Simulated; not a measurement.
# S7P2Hg2, r2SCAN: a self-consistent calculation at fixed positions

Program: an electronic-structure code (development build), plane waves with its own PAW datasets. The cell is strained, with displaced atoms. It was generated, and needn't be a real material.

## Input

Lengths are in Å, energies in eV and positions fractional. Keys for the starting density, mixing and convergence are left out.

```yaml
crystal:
  lattice:
    - [-0.008854, 5.784653, -0.111117]
    - [5.450484, -2.900598, 0.007866]
    - [2.013986, 0.147622, -7.8017]
  atoms:
    - { symbol: S, position: [0.774908, 0.059803, 0.758476] }
    - { symbol: S, position: [0.746286, 0.958271, 0.224502] }
    - { symbol: S, position: [0.593765, 0.519389, 0.644075] }
    - { symbol: S, position: [0.101303, 0.467353, 0.35894] }
    - { symbol: P, position: [0.918888, 0.824272, 0.704867] }
    - { symbol: P, position: [0.102803, 0.188234, 0.282211] }
    - { symbol: Hg, position: [0.231181, 0.419899, 0.804564] }
    - { symbol: Hg, position: [0.791179, 0.588264, 0.191473] }
    - { symbol: S, position: [0.110463, 0.726106, 0.875759] }
    - { symbol: S, position: [0.392338, 0.262012, 0.111409] }
    - { symbol: S, position: [0.208479, 0.000694, 0.504934] }
kpoints:
  mp_grid: { grid: [4, 4, 3], shift: [0.5, 0.0, 0.0] }
magnetization:
  spin_polarized: false
scf:
  occupations: { method: fermi_dirac }
  lower_state_search: "off"
hamiltonian:
  pseudopotentials: { kind: paw }
  xc: r2scan
basis:
  ecutwfc: 500
```

## Result

- Free energy: -35516.3058 eV per cell, -3228.7551 eV per atom (its zero depends on the PAW datasets)
- Energy extrapolated to zero smearing: -35516.3058 eV per cell
- Valence electrons: 92
- k-points at the start of the run: 24
- Spin: not polarised

Electrons near each atom are the smooth valence density's integral over a sphere (radii in Å: S 1.32, P 1.39, Hg 1.40). The spheres may overlap, only waves up to 11 Å⁻¹ are summed, and the values aren't ionic charges.

| Atom | Electrons |
|---|---|
| S 1 | 5.34 |
| S 2 | 5.45 |
| S 3 | 5.63 |
| S 4 | 5.53 |
| P 5 | 5.68 |
| P 6 | 5.80 |
| Hg 7 | 18.78 |
| Hg 8 | 18.58 |
| S 9 | 5.58 |
| S 10 | 5.61 |
| S 11 | 5.60 |

Long-wave Fourier components of the smooth valence density, as the integral over the cell of the density times exp(-iG·r), in electrons:

| h k l | d, Å | Re | Im |
|---|---|---|---|
| 0 0 1 | 7.779 | 7.78 | 0.71 |
| 0 1 0 | 5.261 | -22.9 | -0.29 |
| 1 -1 0 | 5.094 | 18.7 | -0.98 |
| 1 0 0 | 5.040 | 13.2 | -1.91 |
| 0 1 1 | 4.999 | -3.67 | -0.27 |
| 1 0 1 | 4.571 | 22.3 | -0.84 |
| 1 -1 -1 | 4.452 | 21.9 | -1.05 |
| 1 -1 1 | 4.094 | -19.3 | -0.26 |
| 1 0 -1 | 3.955 | -21.7 | 3.10 |
| 0 1 -1 | 3.913 | -14.4 | 0.87 |
| 0 0 2 | 3.890 | -31.3 | -1.84 |
| 0 1 2 | 3.605 | 21.5 | -1.21 |
| 1 0 2 | 3.345 | 15.5 | -0.14 |
| 1 -1 -2 | 3.237 | 11.7 | -0.27 |

This state isn't known to be the ground state.
